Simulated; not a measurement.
# Ga4Se4, r2SCAN: a self-consistent calculation at fixed positions

Program: an electronic-structure code (development build), plane waves with its own PAW datasets. The cell is a known structure type with other elements put in, at an estimated volume, with no exact symmetry. It was generated, and needn't be a real material.

## Input

Lengths are in Å, energies in eV and positions fractional. Keys for the starting density, mixing and convergence are left out.

```yaml
crystal:
  lattice:
    - [1.92765539, 3.47586021, -0.04291952]
    - [-1.84989803, 3.43096698, -0.00629586]
    - [-0.15834598, -0.12285058, 16.33355395]
  atoms:
    - { symbol: Ga, position: [0.316517, 0.355512, 0.171046] }
    - { symbol: Ga, position: [0.654525, 0.65157, 0.666009] }
    - { symbol: Ga, position: [0.339075, 0.331685, 0.32892] }
    - { symbol: Ga, position: [0.656553, 0.656583, 0.828591] }
    - { symbol: Se, position: [0.339811, 0.349281, 0.596154] }
    - { symbol: Se, position: [0.650258, 0.677848, 0.098327] }
    - { symbol: Se, position: [0.306796, 0.350928, 0.895909] }
    - { symbol: Se, position: [0.693793, 0.654872, 0.401943] }
kpoints:
  mp_grid: { grid: [5, 6, 2], shift: [0.0, 0.5, 0.0] }
magnetization:
  spin_polarized: false
scf:
  occupations: { method: fermi_dirac }
  lower_state_search: "off"
hamiltonian:
  pseudopotentials: { kind: paw }
  xc: r2scan
basis:
  ecutwfc: 500
```

## Result

- Free energy: -37078.5577 eV per cell, -4634.8197 eV per atom (its zero depends on the PAW datasets)
- Energy extrapolated to zero smearing: -37078.5573 eV per cell
- Valence electrons: 116
- k-points at the start of the run: 30
- Spin: not polarised

Electrons near each atom are the smooth valence density's integral over a sphere (radii in Å: Ga 1.40, Se 1.40). The spheres may overlap, only waves up to 11 Å⁻¹ are summed, and the values aren't ionic charges.

| Atom | Electrons |
|---|---|
| Ga 1 | 11.96 |
| Ga 2 | 11.96 |
| Ga 3 | 11.95 |
| Ga 4 | 11.99 |
| Se 5 | 15.04 |
| Se 6 | 15.03 |
| Se 7 | 15.07 |
| Se 8 | 15.04 |

Long-wave Fourier components of the smooth valence density, as the integral over the cell of the density times exp(-iG·r), in electrons:

| h k l | d, Å | Re | Im |
|---|---|---|---|
| 0 0 1 | 16.330 | -0.86 | 0.12 |
| 0 0 2 | 8.165 | -6.78 | 0.00 |
| 0 0 3 | 5.443 | -2.00 | 0.60 |
| 0 0 4 | 4.082 | -58.0 | -2.63 |
| 1 1 0 | 3.452 | -39.8 | -0.12 |
| 1 1 -1 | 3.388 | -7.32 | -4.08 |
| 1 1 1 | 3.368 | 6.31 | 1.14 |
| 1 0 0 | 3.346 | -41.0 | -1.39 |
| 1 0 -1 | 3.293 | 5.00 | -1.12 |
| 0 1 0 | 3.282 | -46.4 | 1.14 |
| 0 0 5 | 3.266 | 1.34 | -2.11 |
| 1 0 1 | 3.262 | -4.23 | -3.45 |
| 0 1 1 | 3.224 | -3.99 | -0.24 |
| 0 1 -1 | 3.211 | 6.00 | 2.64 |

This state isn't known to be the ground state.
